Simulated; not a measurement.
# B2Au2Yb2, r2SCANh: a self-consistent calculation at fixed positions

Program: an electronic-structure code (development build), plane waves with its own PAW datasets. The cell is a known structure type with other elements put in, at an estimated volume. It was generated, and needn't be a real material.

## Input

Lengths are in Å, energies in eV and positions fractional. Keys for the starting density, mixing and convergence are left out.

```yaml
crystal:
  lattice:
    - [-2.101381, 3.356379, 3.618753]
    - [4.202762, 0.0, 0.0]
    - [2.101381, 3.356379, -3.618753]
  atoms:
    - { symbol: B, position: [0.656, 0.341, 0.974] }
    - { symbol: B, position: [0.026, 0.341, 0.344] }
    - { symbol: Au, position: [0.2275, 0.0057, 0.2161] }
    - { symbol: Au, position: [0.7839, 0.0057, 0.7725] }
    - { symbol: Yb, position: [0.6371, 0.6371, 0.3629] }
    - { symbol: Yb, position: [0.2077, 0.7077, 0.7923] }
kpoints:
  mp_grid: { grid: [2, 3, 2], shift: [0, 0, 0] }
magnetization:
  spin_polarized: false
scf:
  occupations: { method: methfessel_paxton, width: 0.0245 }
hamiltonian:
  pseudopotentials: { kind: paw }
  xc: r2scanh
basis:
  ecutwfc: 500
```

## Result

The hybrid ran on the mesh above. Its free energy and density were then corrected to a 4×5×4 mesh, by adding the change that an r2SCAN run showed between the two meshes.

- Free energy: -54245.7241 eV per cell, -9040.9540 eV per atom (its zero depends on the PAW datasets)
- Valence electrons: 92
- k-points at the start of the run: 6
- Spin: not polarised

Electrons near each atom are the smooth valence density's integral over a sphere (radii in Å: B 1.15, Au 1.40, Yb 1.40). The spheres may overlap, only waves up to 11 Å⁻¹ are summed, and the values aren't ionic charges.

| Atom | Electrons |
|---|---|
| B 1 | 2.41 |
| B 2 | 2.41 |
| Au 3 | 18.07 |
| Au 4 | 18.07 |
| Yb 5 | 22.14 |
| Yb 6 | 22.16 |

Long-wave Fourier components of the smooth valence density, as its integral over the cell times exp(-iG·r), in electrons:

| h k l | d, Å | Re | Im |
|---|---|---|---|
| 0 0 1 | 4.922 | -1.41 | 2.84 |
| 1 0 0 | 4.922 | -1.41 | -2.84 |
| 0 1 0 | 3.634 | 8.54 | 27.5 |
| 1 -1 -1 | 3.634 | 8.53 | 27.5 |
| 1 0 -1 | 3.619 | 7.07 | -26.0 |
| 0 1 1 | 3.562 | 3.30 | 0.00 |
| 1 -1 0 | 3.562 | 3.30 | 0.00 |
| 1 0 1 | 3.356 | 8.70 | 0.00 |
| 0 1 -1 | 2.539 | 14.3 | -7.99 |
| 1 1 0 | 2.539 | 14.3 | -7.99 |
| 1 -1 -2 | 2.539 | 14.2 | -7.99 |
| 2 -1 -1 | 2.539 | 14.2 | -7.99 |
| 0 1 2 | 2.466 | -30.4 | -26.5 |
| 1 1 1 | 2.466 | -30.4 | 26.5 |

This state isn't known to be the ground state.
